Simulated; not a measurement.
# ScTe, r2SCAN: a self-consistent calculation at fixed positions

Program: an electronic-structure code (development build), plane waves with its own PAW datasets. The cell is a known structure type with other elements put in, at an estimated volume. It was generated, and needn't be a real material.

## Input

Lengths are in Å, energies in eV and positions fractional. Keys for the starting density, mixing and convergence are left out.

```yaml
crystal:
  lattice:
    - [0.0, 2.984723, 2.984723]
    - [2.984723, 0.0, 2.984723]
    - [2.984723, 2.984723, 0.0]
  atoms:
    - { symbol: Sc, position: [0.0, 0.0, 0.0] }
    - { symbol: Te, position: [0.5, 0.5, 0.5] }
kpoints:
  mp_grid: { grid: [5, 5, 5], shift: [0.0, 0.0, 0.0] }
magnetization:
  spin_polarized: false
scf:
  occupations: { method: fermi_dirac }
  lower_state_search: "off"
hamiltonian:
  pseudopotentials: { kind: paw }
  xc: r2scan
basis:
  ecutwfc: 500
```

## Result

- Free energy: -9137.9851 eV per cell, -4568.9925 eV per atom (its zero depends on the PAW datasets)
- Energy extrapolated to zero smearing: -9137.9577 eV per cell
- Valence electrons: 27
- k-points at the start of the run: 10
- Spin: not polarised

Electrons near each atom are the smooth valence density's integral over a sphere (radii in Å: Sc 1.40, Te 1.40). The spheres may overlap, only waves up to 11 Å⁻¹ are summed, and the values aren't ionic charges.

| Atom | Electrons |
|---|---|
| Sc 1 | 9.42 |
| Te 2 | 14.29 |

Long-wave Fourier components of the smooth valence density, as the integral over the cell of the density times exp(-iG·r), in electrons:

| h k l | d, Å | Re | Im |
|---|---|---|---|
| 0 0 1 | 3.446 | -3.56 | 0.00 |
| 0 1 0 | 3.446 | -3.56 | 0.00 |
| 1 0 0 | 3.446 | -3.56 | 0.00 |
| 1 1 1 | 3.446 | -3.56 | 0.00 |
| 0 1 1 | 2.985 | 15.6 | 0.00 |
| 1 0 1 | 2.985 | 15.6 | 0.00 |
| 1 1 0 | 2.985 | 15.6 | 0.00 |
| 0 1 -1 | 2.111 | 10.8 | 0.00 |
| 1 0 -1 | 2.111 | 10.8 | 0.00 |
| 1 1 2 | 2.111 | 10.8 | 0.00 |
| 1 2 1 | 2.111 | 10.8 | 0.00 |
| 1 -1 0 | 2.111 | 10.8 | 0.00 |
| 2 1 1 | 2.111 | 10.8 | 0.00 |
| 0 1 2 | 1.800 | -1.58 | 0.00 |

This state isn't known to be the ground state.
